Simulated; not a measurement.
# F2O3K, PBE: a self-consistent calculation at fixed positions

Program: an electronic-structure code (development build), plane waves with its own PAW datasets. The cell is a known structure type with other elements put in, then strained and with its atoms displaced. It was generated, and needn't be a real material.

## Input

Lengths are in Å, energies in eV and positions fractional. Keys for the starting density, mixing and convergence are left out.

```yaml
crystal:
  lattice:
    - [1.219207, -3.665125, 0.008003]
    - [-0.039919, 2.02301, -3.319329]
    - [5.014394, 3.643722, 0.054202]
  atoms:
    - { symbol: F, position: [0.356469, 0.672491, 0.05671] }
    - { symbol: F, position: [0.670858, 0.403938, 0.923507] }
    - { symbol: O, position: [0.119059, 0.903294, 0.289545] }
    - { symbol: O, position: [0.876635, 0.079147, 0.689758] }
    - { symbol: K, position: [0.494224, 0.476212, 0.476313] }
    - { symbol: O, position: [0.961463, 0.01755, 0.982153] }
kpoints:
  mp_grid: { grid: [6, 5, 3], shift: [0.5, 0.0, 0.0] }
magnetization:
  spin_polarized: false
scf:
  occupations: { method: fermi_dirac }
  lower_state_search: "off"
hamiltonian:
  pseudopotentials: { kind: paw }
  xc: pbe
basis:
  ecutwfc: 420
```

## Result

- Free energy: -4840.2613 eV per cell, -806.7102 eV per atom (its zero depends on the PAW datasets)
- Energy extrapolated to zero smearing: -4840.1168 eV per cell
- Valence electrons: 41
- k-points at the start of the run: 45
- Spin: not polarised

Electrons near each atom are the smooth valence density's integral over a sphere (radii in Å: F 0.96, O 0.95, K 1.40). The spheres may overlap, only waves up to 11 Å⁻¹ are summed, and the values aren't ionic charges.

| Atom | Electrons |
|---|---|
| F 1 | 6.43 |
| F 2 | 6.43 |
| O 3 | 5.27 |
| O 4 | 5.27 |
| K 5 | 8.00 |
| O 6 | 5.06 |

Long-wave Fourier components of the smooth valence density, as its integral over the cell times exp(-iG·r), in electrons:

| h k l | d, Å | Re | Im |
|---|---|---|---|
| 0 0 1 | 5.824 | 6.57 | 0.01 |
| 0 1 0 | 3.321 | -0.73 | 0.90 |
| 1 0 0 | 3.287 | -0.96 | 1.43 |
| 1 -1 -1 | 3.282 | -0.60 | 1.03 |
| 1 -1 0 | 3.152 | 8.65 | 0.30 |
| 1 0 -1 | 3.128 | 11.4 | 0.02 |
| 0 1 1 | 3.120 | 8.00 | 2.34 |
| 0 0 2 | 2.912 | 8.79 | 2.30 |
| 0 1 -1 | 2.696 | -6.60 | 1.95 |
| 1 0 1 | 2.655 | -7.41 | 1.79 |
| 1 -1 -2 | 2.635 | -7.06 | -0.46 |
| 1 -1 1 | 2.444 | -6.83 | 1.55 |
| 1 0 -2 | 2.420 | -5.31 | 1.44 |
| 0 1 2 | 2.399 | -6.24 | -2.79 |

This state isn't known to be the ground state.
